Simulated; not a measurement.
# Cd2In3S8, a composed functional: a self-consistent calculation at fixed positions

Program: an electronic-structure code (development build), plane waves with its own PAW datasets. The cell is a crystal's, with a point defect. It was generated, and needn't be a real material.

## Input

Lengths are in Å, energies in eV and positions fractional. Keys for the starting density, mixing and convergence are left out.

```yaml
crystal:
  lattice:
    - [-0.001364, 5.226571, 5.225023]
    - [5.281018, 0.005718, 5.217941]
    - [5.357659, 5.296131, -0.070923]
  atoms:
    - { symbol: Cd, position: [0.991378, 0.014396, 0.008979] }
    - { symbol: Cd, position: [0.235024, 0.255102, 0.245217] }
    - { symbol: In, position: [0.133992, 0.630584, 0.632538] }
    - { symbol: In, position: [0.617481, 0.628528, 0.148952] }
    - { symbol: In, position: [0.629668, 0.120776, 0.627783] }
    - { symbol: S, position: [0.385666, 0.374248, 0.393251] }
    - { symbol: S, position: [0.403428, 0.873798, 0.857581] }
    - { symbol: S, position: [0.391266, 0.388441, 0.834123] }
    - { symbol: S, position: [0.860623, 0.400778, 0.865871] }
    - { symbol: S, position: [0.854999, 0.379709, 0.37889] }
    - { symbol: S, position: [0.849274, 0.876526, 0.852734] }
    - { symbol: S, position: [0.361333, 0.853725, 0.393133] }
    - { symbol: S, position: [0.85728, 0.84987, 0.400802] }
kpoints:
  mp_grid: { grid: [3, 3, 3], shift: [0.0, 0.0, 0.5] }
magnetization:
  spin_polarized: false
scf:
  occupations: { method: fermi_dirac }
  lower_state_search: "off"
hamiltonian:
  pseudopotentials: { kind: paw }
  xc: { exchange: r2scan, correlation: pbesol }
basis:
  ecutwfc: 500
```

## Result

- Free energy: -40689.8142 eV per cell, -3129.9857 eV per atom (its zero depends on the PAW datasets)
- Energy extrapolated to zero smearing: -40689.6411 eV per cell
- Valence electrons: 127
- k-points at the start of the run: 14
- Spin: not polarised

Electrons near each atom are the smooth valence density's integral over a sphere (radii in Å: Cd 1.40, In 1.40, S 1.32). The spheres may overlap, only waves up to 11 Å⁻¹ are summed, and the values aren't ionic charges.

| Atom | Electrons |
|---|---|
| Cd 1 | 18.83 |
| Cd 2 | 18.87 |
| In 3 | 11.56 |
| In 4 | 11.45 |
| In 5 | 11.61 |
| S 6 | 5.44 |
| S 7 | 5.28 |
| S 8 | 5.36 |
| S 9 | 5.28 |
| S 10 | 5.44 |
| S 11 | 5.54 |
| S 12 | 5.44 |
| S 13 | 5.25 |

Long-wave Fourier components of the smooth valence density, as its integral over the cell times exp(-iG·r), in electrons:

| h k l | d, Å | Re | Im |
|---|---|---|---|
| 0 0 1 | 6.178 | 6.25 | -8.27 |
| 1 0 0 | 6.071 | 8.42 | -6.96 |
| 1 1 1 | 6.069 | -11.5 | -7.36 |
| 0 1 0 | 6.061 | 8.03 | -9.04 |
| 0 1 1 | 5.319 | 0.67 | 7.78 |
| 1 0 1 | 5.258 | 1.35 | 7.84 |
| 1 1 0 | 5.256 | 0.83 | 8.51 |
| 1 0 -1 | 3.766 | 22.2 | 2.77 |
| 1 1 2 | 3.766 | 39.7 | -0.97 |
| 0 1 -1 | 3.740 | 22.1 | -3.41 |
| 1 -1 0 | 3.713 | 21.4 | 4.91 |
| 1 2 1 | 3.712 | 38.6 | -4.52 |
| 2 1 1 | 3.695 | 39.1 | 3.84 |
| 0 1 2 | 3.230 | 20.7 | 13.8 |

This state isn't known to be the ground state.
